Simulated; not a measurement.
# O9Cl3Ca2Na2, a composed functional: a self-consistent calculation at fixed positions

Program: an electronic-structure code (development build), plane waves with its own PAW datasets. The cell is a known structure type with other elements put in, at an estimated volume. It was generated, and needn't be a real material.

## Input

Lengths are in Å, energies in eV and positions fractional. Keys for the starting density, mixing and convergence are left out.

```yaml
crystal:
  lattice:
    - [-5.381283, 0.0, 0.0]
    - [0.0, -5.989546, 3.856893]
    - [0.0, 5.989546, 3.856893]
  atoms:
    - { symbol: O, position: [0.5, 0.879, 0.2752] }
    - { symbol: O, position: [0.5, 0.2752, 0.879] }
    - { symbol: O, position: [0.2747, 0.87226, 0.56374] }
    - { symbol: O, position: [0.7253, 0.56374, 0.87226] }
    - { symbol: O, position: [0.7253, 0.87226, 0.56374] }
    - { symbol: O, position: [0.2747, 0.56374, 0.87226] }
    - { symbol: Cl, position: [0.5, 0.8768, 0.4672] }
    - { symbol: Cl, position: [0.5, 0.4672, 0.8768] }
    - { symbol: O, position: [0.0, 0.0437, 0.0437] }
    - { symbol: O, position: [0.0, 0.2116, 0.4142] }
    - { symbol: O, position: [0.0, 0.4142, 0.2116] }
    - { symbol: Cl, position: [0.0, 0.2273, 0.2273] }
    - { symbol: Ca, position: [0.0, 0.21475, 0.78111] }
    - { symbol: Ca, position: [0.0, 0.78111, 0.21475] }
    - { symbol: Na, position: [0.5, 0.9293, 0.9293] }
    - { symbol: Na, position: [0.0, 0.6154, 0.6154] }
kpoints:
  mp_grid: { grid: [4, 3, 3], shift: [0.5, 0.5, 0.5] }
magnetization:
  spin_polarized: false
scf:
  occupations: { method: fermi_dirac }
  lower_state_search: "off"
hamiltonian:
  pseudopotentials: { kind: paw }
  xc: { exchange: r2scan, correlation: pbesol }
basis:
  ecutwfc: 500
```

## Result

- Free energy: -14991.8628 eV per cell, -936.9914 eV per atom (its zero depends on the PAW datasets)
- Energy extrapolated to zero smearing: -14991.7566 eV per cell
- Valence electrons: 113
- k-points at the start of the run: 8
- Spin: not polarised

Electrons near each atom are the smooth valence density's integral over a sphere (radii in Å: O 0.95, Cl 1.28, Ca 1.40, Na 1.40). The spheres may overlap, only waves up to 11 Å⁻¹ are summed, and the values aren't ionic charges.

| Atom | Electrons |
|---|---|
| O 1 | 6.16 |
| O 2 | 6.16 |
| O 3 | 6.12 |
| O 4 | 6.12 |
| O 5 | 6.12 |
| O 6 | 6.12 |
| Cl 7 | 10.66 |
| Cl 8 | 10.66 |
| O 9 | 6.09 |
| O 10 | 6.15 |
| O 11 | 6.15 |
| Cl 12 | 10.67 |
| Ca 13 | 8.26 |
| Ca 14 | 8.26 |
| Na 15 | 8.15 |
| Na 16 | 8.24 |

Long-wave Fourier components of the smooth valence density, as its integral over the cell times exp(-iG·r), in electrons:

| h k l | d, Å | Re | Im |
|---|---|---|---|
| 0 1 0 | 6.486 | 6.52 | 6.85 |
| 0 0 1 | 6.486 | 6.52 | 6.85 |
| 0 1 -1 | 5.989 | -10.7 | 0.00 |
| 1 0 0 | 5.381 | 12.1 | 0.00 |
| 1 0 1 | 4.141 | -8.24 | -14.1 |
| 1 0 -1 | 4.141 | -8.24 | 14.1 |
| 1 1 0 | 4.141 | -8.24 | -14.1 |
| 1 -1 0 | 4.141 | -8.24 | 14.1 |
| 1 1 -1 | 4.003 | 17.1 | 0.00 |
| 1 -1 1 | 4.003 | 17.1 | 0.00 |
| 0 1 1 | 3.857 | -6.07 | -21.0 |
| 0 1 -2 | 3.546 | -0.14 | 14.8 |
| 0 2 -1 | 3.546 | -0.14 | -14.8 |
| 0 2 0 | 3.243 | -1.70 | 10.1 |

This state isn't known to be the ground state.
